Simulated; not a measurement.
# K2Br2, PBE: a self-consistent calculation at fixed positions

Program: an electronic-structure code (development build), plane waves with its own PAW datasets. The cell is strained, with displaced atoms. It was generated, and needn't be a real material.

## Input

Lengths are in Å, energies in eV and positions fractional. Keys for the starting density, mixing and convergence are left out.

```yaml
crystal:
  lattice:
    - [-3.295406, 6.550395, 3.264888]
    - [3.288488, -0.011276, 3.280523]
    - [3.2756, 3.264488, 0.001612]
  atoms:
    - { symbol: K, position: [0.015962, 0.000999, 0.036368] }
    - { symbol: K, position: [0.51842, 0.46549, 0.025555] }
    - { symbol: Br, position: [0.246707, 0.738595, 0.505057] }
    - { symbol: Br, position: [0.752705, 0.215473, 0.531365] }
kpoints:
  mp_grid: { grid: [3, 5, 5], shift: [0.5, 0.0, 0.5] }
magnetization:
  spin_polarized: false
scf:
  occupations: { method: fermi_dirac }
  lower_state_search: "off"
hamiltonian:
  pseudopotentials: { kind: paw }
  xc: pbe
basis:
  ecutwfc: 420
```

## Result

- Free energy: -8648.9116 eV per cell, -2162.2279 eV per atom (its zero depends on the PAW datasets)
- Energy extrapolated to zero smearing: -8648.9116 eV per cell
- Valence electrons: 32
- k-points at the start of the run: 38
- Spin: not polarised

Electrons near each atom are the smooth valence density's integral over a sphere (radii in Å: K 1.40, Br 1.40). The spheres may overlap, only waves up to 11 Å⁻¹ are summed, and the values aren't ionic charges.

| Atom | Electrons |
|---|---|
| K 1 | 7.84 |
| K 2 | 7.83 |
| Br 3 | 6.12 |
| Br 4 | 6.12 |

Long-wave Fourier components of the smooth valence density, as its integral over the cell times exp(-iG·r), in electrons:

| h k l | d, Å | Re | Im |
|---|---|---|---|
| 1 0 0 | 7.569 | 0.25 | 0.12 |
| 0 1 0 | 3.958 | 0.78 | -1.28 |
| 0 1 1 | 3.955 | -0.07 | -1.78 |
| 1 0 1 | 3.944 | -0.97 | -0.21 |
| 1 -1 0 | 3.797 | 3.54 | -1.37 |
| 2 0 0 | 3.785 | 3.51 | -2.62 |
| 1 1 1 | 3.779 | 3.46 | -2.61 |
| 0 0 1 | 3.777 | 3.64 | -1.39 |
| 1 -1 -1 | 3.284 | 17.6 | -0.39 |
| 1 1 0 | 3.276 | 17.5 | 0.96 |
| 2 0 1 | 3.273 | 16.7 | -5.07 |
| 2 -1 0 | 3.018 | -0.23 | 1.32 |
| 1 0 -1 | 3.004 | 0.33 | 0.47 |
| 2 1 1 | 3.001 | -0.67 | -1.27 |

This state isn't known to be the ground state.
